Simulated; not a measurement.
# Br5HfCs2, a composed functional: a self-consistent calculation at fixed positions

Program: an electronic-structure code (development build), plane waves with its own PAW datasets. The cell is a crystal's, with a point defect. It was generated, and needn't be a real material.

## Input

Lengths are in Å, energies in eV and positions fractional. Keys for the starting density, mixing and convergence are left out.

```yaml
crystal:
  lattice:
    - [0.079711, 5.440477, 5.638019]
    - [5.607703, 0.020945, 5.696784]
    - [5.617576, 5.509117, 0.011071]
  atoms:
    - { symbol: Br, position: [0.745519, 0.244506, 0.236139] }
    - { symbol: Br, position: [0.249338, 0.753912, 0.259878] }
    - { symbol: Br, position: [0.233347, 0.769922, 0.744751] }
    - { symbol: Br, position: [0.251202, 0.243626, 0.747103] }
    - { symbol: Br, position: [0.749302, 0.764003, 0.244793] }
    - { symbol: Hf, position: [0.997367, 0.000173, 0.999562] }
    - { symbol: Cs, position: [0.258822, 0.249593, 0.22177] }
    - { symbol: Cs, position: [0.74161, 0.74261, 0.753495] }
kpoints:
  mp_grid: { grid: [3, 3, 3], shift: [0.5, 0.5, 0.5] }
magnetization:
  spin_polarized: false
scf:
  occupations: { method: fermi_dirac, width: 0.0224 }
  lower_state_search: "off"
hamiltonian:
  pseudopotentials: { kind: paw }
  xc: { exchange: r2scan, correlation: pbesol }
basis:
  ecutwfc: 500
```

## Result

- Free energy: -41145.5950 eV per cell, -5143.1994 eV per atom (its zero depends on the PAW datasets)
- Energy extrapolated to zero smearing: -41145.5859 eV per cell
- Valence electrons: 79
- k-points at the start of the run: 14
- Spin: not polarised

Electrons near each atom are the smooth valence density's integral over a sphere (radii in Å: Br 1.40, Hf 1.40, Cs 1.40). The spheres may overlap, only waves up to 11 Å⁻¹ are summed, and the values aren't ionic charges.

| Atom | Electrons |
|---|---|
| Br 1 | 6.13 |
| Br 2 | 6.10 |
| Br 3 | 6.12 |
| Br 4 | 6.10 |
| Br 5 | 6.11 |
| Hf 6 | 23.56 |
| Cs 7 | 6.68 |
| Cs 8 | 6.68 |

Long-wave Fourier components of the smooth valence density, as its integral over the cell times exp(-iG·r), in electrons:

| h k l | d, Å | Re | Im |
|---|---|---|---|
| 1 1 1 | 6.468 | 23.8 | -5.46 |
| 0 0 1 | 6.453 | 24.6 | -5.69 |
| 0 1 0 | 6.434 | 24.7 | 5.73 |
| 1 0 0 | 6.346 | 22.8 | -5.43 |
| 1 1 0 | 5.661 | 15.6 | 0.45 |
| 0 1 1 | 5.572 | 15.7 | -1.89 |
| 1 0 1 | 5.464 | 26.3 | 1.48 |
| 1 2 1 | 3.996 | 16.4 | 0.90 |
| 0 1 -1 | 3.949 | 24.5 | -1.18 |
| 1 0 -1 | 3.946 | 16.2 | 0.04 |
| 1 1 2 | 3.933 | 24.6 | 1.67 |
| 2 1 1 | 3.914 | 24.4 | 3.19 |
| 1 -1 0 | 3.870 | 24.4 | -0.76 |
| 1 2 0 | 3.412 | 19.4 | 3.80 |

This state isn't known to be the ground state.
